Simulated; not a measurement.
# Na2Sc2Se4, a composed functional: a self-consistent calculation at fixed positions

Program: an electronic-structure code (development build), plane waves with its own PAW datasets. The cell is strained, with displaced atoms. It was generated, and needn't be a real material.

## Input

Lengths are in Å, energies in eV and positions fractional. Keys for the starting density, mixing and convergence are left out.

```yaml
crystal:
  lattice:
    - [5.945848, 3.425936, -0.060849]
    - [-1.990979, 3.441576, -0.06629]
    - [1.986741, 1.00993, 6.717143]
  atoms:
    - { symbol: Na, position: [0.981767, 0.029665, 0.979726] }
    - { symbol: Na, position: [0.498573, 0.527685, 0.008935] }
    - { symbol: Sc, position: [0.013317, 0.548035, 0.488166] }
    - { symbol: Sc, position: [0.536418, 0.9736, 0.498361] }
    - { symbol: Se, position: [0.265297, 0.500607, 0.696251] }
    - { symbol: Se, position: [0.763947, 0.941905, 0.723231] }
    - { symbol: Se, position: [0.223338, 0.995222, 0.261869] }
    - { symbol: Se, position: [0.724361, 0.495867, 0.302439] }
kpoints:
  mp_grid: { grid: [2, 3, 2], shift: [0, 0, 0] }
magnetization:
  spin_polarized: false
scf:
  occupations: { method: gaussian, width: 0.1869 }
hamiltonian:
  pseudopotentials: { kind: paw }
  xc:
    exchange: pbe
    correlation: pbe
    exx: { coeff: 0.479, omega: 0.137 }
basis:
  ecutwfc: 420
```

## Result

The hybrid ran on the mesh above. Its free energy and density were then corrected to a 3×5×3 mesh, by adding the change that a PBE run showed between the two meshes.

- Free energy: -29148.2782 eV per cell, -3643.5348 eV per atom (its zero depends on the PAW datasets)
- Valence electrons: 104
- k-points at the start of the run: 8
- Spin: not polarised

Electrons near each atom are the smooth valence density's integral over a sphere (radii in Å: Na 1.40, Sc 1.40, Se 1.40). The spheres may overlap, only waves up to 11 Å⁻¹ are summed, and the values aren't ionic charges.

| Atom | Electrons |
|---|---|
| Na 1 | 8.27 |
| Na 2 | 8.26 |
| Sc 3 | 9.48 |
| Sc 4 | 9.46 |
| Se 5 | 15.19 |
| Se 6 | 15.26 |
| Se 7 | 15.17 |
| Se 8 | 15.29 |

Long-wave Fourier components of the smooth valence density, as its integral over the cell times exp(-iG·r), in electrons:

| h k l | d, Å | Re | Im |
|---|---|---|---|
| 0 0 1 | 6.734 | -15.7 | -0.40 |
| 1 0 0 | 6.533 | 0.14 | 2.12 |
| 1 0 1 | 5.628 | -0.97 | -1.04 |
| 1 0 -1 | 4.103 | 1.86 | -2.03 |
| 0 1 0 | 3.974 | -0.64 | 8.16 |
| 0 1 -1 | 3.475 | 8.60 | -4.79 |
| 1 0 2 | 3.454 | -9.83 | 4.99 |
| 1 1 0 | 3.409 | 3.23 | 1.27 |
| 1 -1 0 | 3.382 | 10.1 | 3.45 |
| 0 1 1 | 3.373 | 0.98 | -3.07 |
| 2 0 1 | 3.372 | -0.66 | 5.45 |
| 0 0 2 | 3.367 | -14.1 | -0.17 |
| 1 -1 1 | 3.279 | -19.8 | 5.13 |
| 2 0 0 | 3.267 | -18.7 | -5.64 |

This state isn't known to be the ground state.
